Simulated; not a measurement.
# Se4Tm2, LDA: a self-consistent calculation at fixed positions

Program: an electronic-structure code (development build), plane waves with its own PAW datasets. The cell is a known structure type with other elements put in, at an estimated volume. It was generated, and needn't be a real material.

## Input

Lengths are in Å, energies in eV and positions fractional. Keys for the starting density, mixing and convergence are left out.

```yaml
crystal:
  lattice:
    - [4.11272444, 0.0, 0.0]
    - [0.0, 4.11272444, 0.0]
    - [0.0, 0.0, 8.21215443]
  atoms:
    - { symbol: Se, position: [0.0, 0.0, 0.0] }
    - { symbol: Se, position: [0.5, 0.5, 0.0] }
    - { symbol: Tm, position: [0.0, 0.5, 0.273], spin: 2, spin_axis: [1.0, 0.0, 0.0] }
    - { symbol: Tm, position: [0.5, 0.0, 0.727], spin: 2, spin_axis: [-0.5, 0.86602, 0.0] }
    - { symbol: Se, position: [0.0, 0.5, 0.636] }
    - { symbol: Se, position: [0.5, 0.0, 0.364] }
kpoints:
  mp_grid: { grid: [5, 5, 3], shift: [0.0, 0.0, 0.0] }
magnetization:
  noncollinear: true
  spin_orbit: false
scf:
  occupations: { method: fermi_dirac }
hamiltonian:
  pseudopotentials: { kind: paw }
  xc: lda
basis:
  ecutwfc: 420
```

## Result

- Free energy: -46906.3668 eV per cell, -7817.7278 eV per atom (its zero depends on the PAW datasets)
- Energy extrapolated to zero smearing: -46906.0386 eV per cell
- Valence electrons: 110
- k-points at the start of the run: 12
- Spin: spinor wavefunctions
- Total spin moment of the cell: about (1.6, 2.8, 0.0) μB

Electrons near each atom are the smooth valence density's integral over a sphere (radii in Å: Se 1.40, Tm 1.40). The spheres may overlap, only waves up to 11 Å⁻¹ are summed, and the values aren't ionic charges. The spin moments are the program's own, under a smooth weight round each atom that overlaps its neighbours', so an atom can show some of a neighbour's spin and they needn't add up to the total.

| Atom | Electrons | Spin moment (x, y, z), μB |
|---|---|---|
| Se 1 | 14.88 | 0.01, 0.02, 0.00 |
| Se 2 | 14.88 | 0.01, 0.02, 0.00 |
| Tm 3 | 20.78 | 0.76, 1.22, 0.00 |
| Tm 4 | 20.78 | 0.67, 1.27, 0.00 |
| Se 5 | 15.04 | 0.03, 0.05, 0.00 |
| Se 6 | 15.04 | 0.03, 0.05, 0.00 |

Long-wave Fourier components of the smooth valence density, as its integral over the cell times exp(-iG·r), in electrons:

| h k l | d, Å | Re | Im |
|---|---|---|---|
| 0 0 1 | 8.212 | 4.03 | 0.00 |
| 0 0 2 | 4.106 | -13.0 | 0.00 |
| 0 1 1 | 3.677 | 0.00 | 15.9 |
| 0 1 -1 | 3.677 | 0.00 | -15.9 |
| 1 0 1 | 3.677 | 0.00 | -15.9 |
| 1 0 -1 | 3.677 | 0.00 | 15.9 |
| 1 1 0 | 2.908 | -30.9 | 0.00 |
| 1 -1 0 | 2.908 | -30.9 | 0.00 |
| 0 1 2 | 2.906 | 0.00 | 12.4 |
| 0 1 -2 | 2.906 | 0.00 | -12.4 |
| 1 0 2 | 2.906 | 0.00 | -12.4 |
| 1 0 -2 | 2.906 | 0.00 | 12.4 |
| 1 1 1 | 2.741 | 38.2 | 0.00 |
| 1 1 -1 | 2.741 | 38.2 | 0.00 |

This state isn't known to be the ground state. An open f shell has many self-consistent states, and a run often ends in a higher one.
